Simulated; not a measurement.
# La2Rb2S2, BLYP: a self-consistent calculation at fixed positions

Program: an electronic-structure code (development build), plane waves with its own PAW datasets. The cell is a known structure type with other elements put in, at an estimated volume. It was generated, and needn't be a real material.

## Input

Lengths are in Å, energies in eV and positions fractional. Keys for the starting density, mixing and convergence are left out.

```yaml
crystal:
  lattice:
    - [5.008097, 0.0, 0.0]
    - [-2.504048, 4.337141, 0.0]
    - [0.0, 0.0, 9.574682]
  atoms:
    - { symbol: La, position: [0.0, 0.0, 0.0] }
    - { symbol: La, position: [0.0, 0.0, 0.5] }
    - { symbol: Rb, position: [0.3333, 0.6667, 0.25] }
    - { symbol: Rb, position: [0.6666, 0.3333, 0.75] }
    - { symbol: S, position: [0.3333, 0.6667, 0.75] }
    - { symbol: S, position: [0.6666, 0.3333, 0.25] }
kpoints:
  mp_grid: { grid: [4, 4, 2], shift: [0.0, 0.0, 0.5] }
magnetization:
  spin_polarized: false
scf:
  occupations: { method: cold, width: 0.0111 }
  lower_state_search: "off"
hamiltonian:
  pseudopotentials: { kind: paw }
  xc: blyp
basis:
  ecutwfc: 420
```

## Result

- Free energy: -20911.2839 eV per cell, -3485.2140 eV per atom (its zero depends on the PAW datasets)
- Energy extrapolated to zero smearing: -20911.2836 eV per cell
- Valence electrons: 52
- k-points at the start of the run: 7
- Spin: not polarised

Electrons near each atom are the smooth valence density's integral over a sphere (radii in Å: La 1.40, Rb 1.40, S 1.32). The spheres may overlap, only waves up to 11 Å⁻¹ are summed, and the values aren't ionic charges.

| Atom | Electrons |
|---|---|
| La 1 | 8.17 |
| La 2 | 8.17 |
| Rb 3 | 7.60 |
| Rb 4 | 7.60 |
| S 5 | 5.23 |
| S 6 | 5.23 |

Long-wave Fourier components of the smooth valence density, as its integral over the cell times exp(-iG·r), in electrons:

| h k l | d, Å | Re | Im |
|---|---|---|---|
| 0 0 2 | 4.787 | -7.82 | 0.00 |
| 0 1 0 | 4.337 | 2.45 | 0.00 |
| 1 0 0 | 4.337 | 2.45 | 0.00 |
| 1 -1 0 | 4.337 | 2.45 | 0.00 |
| 0 1 1 | 3.951 | 2.84 | 0.00 |
| 0 1 -1 | 3.951 | -2.84 | 0.00 |
| 1 0 1 | 3.951 | -2.84 | 0.00 |
| 1 0 -1 | 3.951 | 2.84 | 0.00 |
| 1 -1 1 | 3.951 | 2.84 | 0.00 |
| 1 -1 -1 | 3.951 | -2.84 | 0.00 |
| 0 1 2 | 3.214 | 16.4 | 0.00 |
| 0 1 -2 | 3.214 | 16.4 | 0.00 |
| 1 0 2 | 3.214 | 16.4 | 0.00 |
| 1 0 -2 | 3.214 | 16.4 | 0.00 |

This state isn't known to be the ground state.
